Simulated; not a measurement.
# YRh3B, a composed functional: a self-consistent calculation at fixed positions

Program: an electronic-structure code (development build), plane waves with its own PAW datasets. The cell matches entry 1511319 of the Crystallography Open Database, at 1.012 times its volume per atom.

## Input

Lengths are in Å, energies in eV and positions fractional. Keys for the starting density, mixing and convergence are left out.

```yaml
crystal:
  lattice:
    - [4.18023357, 0.0, 0.0]
    - [0.0, 4.18023357, 0.0]
    - [0.0, 0.0, 4.18023357]
  atoms:
    - { symbol: "Y", position: [0.0, 0.0, 0.0], spin: 0.0 }
    - { symbol: Rh, position: [0.0, 0.5, 0.5], spin: 1.0 }
    - { symbol: Rh, position: [0.5, 0.0, 0.5], spin: 1.0 }
    - { symbol: Rh, position: [0.5, 0.5, 0.0], spin: 1.0 }
    - { symbol: B, position: [0.5, 0.5, 0.5], spin: 0.0 }
kpoints:
  mp_grid: { grid: [4, 4, 4], shift: [0, 0, 0] }
magnetization:
  spin_polarized: true
scf:
  occupations: { method: fermi_dirac }
hamiltonian:
  pseudopotentials: { kind: paw }
  xc:
    exchange: pbe
    correlation: pbe
    exx: { coeff: 0.381, omega: 0.208 }
basis:
  ecutwfc: 420
```

## Result

- Free energy: -23231.0693 eV per cell, -4646.2139 eV per atom (its zero depends on the PAW datasets)
- Energy extrapolated to zero smearing: -23231.0553 eV per cell
- Valence electrons: 65
- k-points at the start of the run: 10
- Spin: collinear
- Total spin moment of the cell: about 0.8 μB

Electrons near each atom are the smooth valence density's integral over a sphere (radii in Å: Y 1.40, Rh 1.40, B 1.15). The spheres may overlap, only waves up to 11 Å⁻¹ are summed, and the values aren't ionic charges. The spin moments are the program's own, from other spheres that don't overlap.

| Atom | Electrons | Spin moment, μB |
|---|---|---|
| Y 1 | 8.89 | -0.09 |
| Rh 2 | 16.54 | 0.41 |
| Rh 3 | 16.54 | 0.41 |
| Rh 4 | 16.54 | 0.41 |
| B 5 | 3.39 | -0.09 |

Long-wave Fourier components of the smooth valence density, as its integral over the cell times exp(-iG·r), in electrons:

| h k l | d, Å | Re | Im |
|---|---|---|---|
| 0 0 1 | 4.180 | -8.10 | 0.00 |
| 0 1 0 | 4.180 | -8.10 | 0.00 |
| 1 0 0 | 4.180 | -8.10 | 0.00 |
| 0 1 1 | 2.956 | -4.25 | 0.00 |
| 0 1 -1 | 2.956 | -4.25 | 0.00 |
| 1 0 1 | 2.956 | -4.25 | 0.00 |
| 1 0 -1 | 2.956 | -4.25 | 0.00 |
| 1 1 0 | 2.956 | -4.25 | 0.00 |
| 1 -1 0 | 2.956 | -4.25 | 0.00 |
| 1 1 1 | 2.413 | 28.8 | 0.00 |
| 1 1 -1 | 2.413 | 28.8 | 0.00 |
| 1 -1 1 | 2.413 | 28.8 | 0.00 |
| 1 -1 -1 | 2.413 | 28.8 | 0.00 |
| 0 0 2 | 2.090 | 24.9 | 0.00 |

This state isn't known to be the ground state.
